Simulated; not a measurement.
# O6Rb2C4B2, PBEsol: a self-consistent calculation at fixed positions

Program: an electronic-structure code (development build), plane waves with its own PAW datasets. The cell is a known structure type with other elements put in, at an estimated volume, with no exact symmetry. It was generated, and needn't be a real material.

## Input

Lengths are in Å, energies in eV and positions fractional. Keys for the starting density, mixing and convergence are left out.

```yaml
crystal:
  lattice:
    - [5.51004031, -0.16885979, -0.02233334]
    - [-0.15638681, 5.07656682, 0.00641352]
    - [-0.02020693, 0.00626524, 4.85631716]
  atoms:
    - { symbol: O, position: [0.256584, 0.963941, 0.64858] }
    - { symbol: O, position: [0.257908, 0.525044, 0.657476] }
    - { symbol: O, position: [0.742266, 0.044226, 0.351192] }
    - { symbol: O, position: [0.746154, 0.448877, 0.338097] }
    - { symbol: Rb, position: [0.742963, 0.755809, 0.888624] }
    - { symbol: Rb, position: [0.247946, 0.249696, 0.107257] }
    - { symbol: O, position: [0.250993, 0.747089, 0.034437] }
    - { symbol: O, position: [0.753045, 0.24872, 0.960766] }
    - { symbol: C, position: [0.48032, 0.751772, 0.359376] }
    - { symbol: C, position: [0.028899, 0.754343, 0.363866] }
    - { symbol: C, position: [0.978461, 0.256538, 0.641539] }
    - { symbol: C, position: [0.524497, 0.256591, 0.633314] }
    - { symbol: B, position: [0.260736, 0.751073, 0.78996] }
    - { symbol: B, position: [0.742363, 0.245202, 0.215573] }
kpoints:
  mp_grid: { grid: [3, 4, 4], shift: [0.5, 0.5, 0.0] }
magnetization:
  spin_polarized: false
scf:
  occupations: { method: fermi_dirac }
  lower_state_search: "off"
hamiltonian:
  pseudopotentials: { kind: paw }
  xc: pbesol
basis:
  ecutwfc: 420
```

## Result

- Free energy: -11059.9874 eV per cell, -789.9991 eV per atom (its zero depends on the PAW datasets)
- Energy extrapolated to zero smearing: -11059.8362 eV per cell
- Valence electrons: 76
- k-points at the start of the run: 24
- Spin: not polarised

Electrons near each atom are the smooth valence density's integral over a sphere (radii in Å: O 0.95, Rb 1.40, C 1.06, B 1.15). The spheres may overlap, only waves up to 11 Å⁻¹ are summed, and the values aren't ionic charges.

| Atom | Electrons |
|---|---|
| O 1 | 5.84 |
| O 2 | 5.80 |
| O 3 | 5.92 |
| O 4 | 5.95 |
| Rb 5 | 7.65 |
| Rb 6 | 7.66 |
| O 7 | 6.02 |
| O 8 | 5.96 |
| C 9 | 3.06 |
| C 10 | 3.04 |
| C 11 | 3.07 |
| C 12 | 3.07 |
| B 13 | 7.13 |
| B 14 | 7.86 |

Long-wave Fourier components of the smooth valence density, as its integral over the cell times exp(-iG·r), in electrons:

| h k l | d, Å | Re | Im |
|---|---|---|---|
| 1 0 0 | 5.502 | -1.30 | -0.01 |
| 0 1 0 | 5.069 | 0.12 | -1.12 |
| 0 0 1 | 4.856 | 1.26 | 0.12 |
| 1 -1 0 | 3.848 | -9.00 | 0.91 |
| 1 0 -1 | 3.656 | -8.94 | 0.05 |
| 1 0 1 | 3.626 | 9.71 | -0.17 |
| 1 1 0 | 3.619 | 8.97 | -0.06 |
| 0 1 1 | 3.511 | -3.75 | 0.40 |
| 0 1 -1 | 3.503 | 3.08 | 0.70 |
| 1 -1 -1 | 3.027 | 1.27 | -0.34 |
| 1 -1 1 | 3.005 | -0.36 | 1.40 |
| 1 1 -1 | 2.907 | -0.24 | 0.40 |
| 1 1 1 | 2.897 | -0.15 | -0.99 |
| 2 0 0 | 2.751 | -27.4 | -0.28 |

This state isn't known to be the ground state.
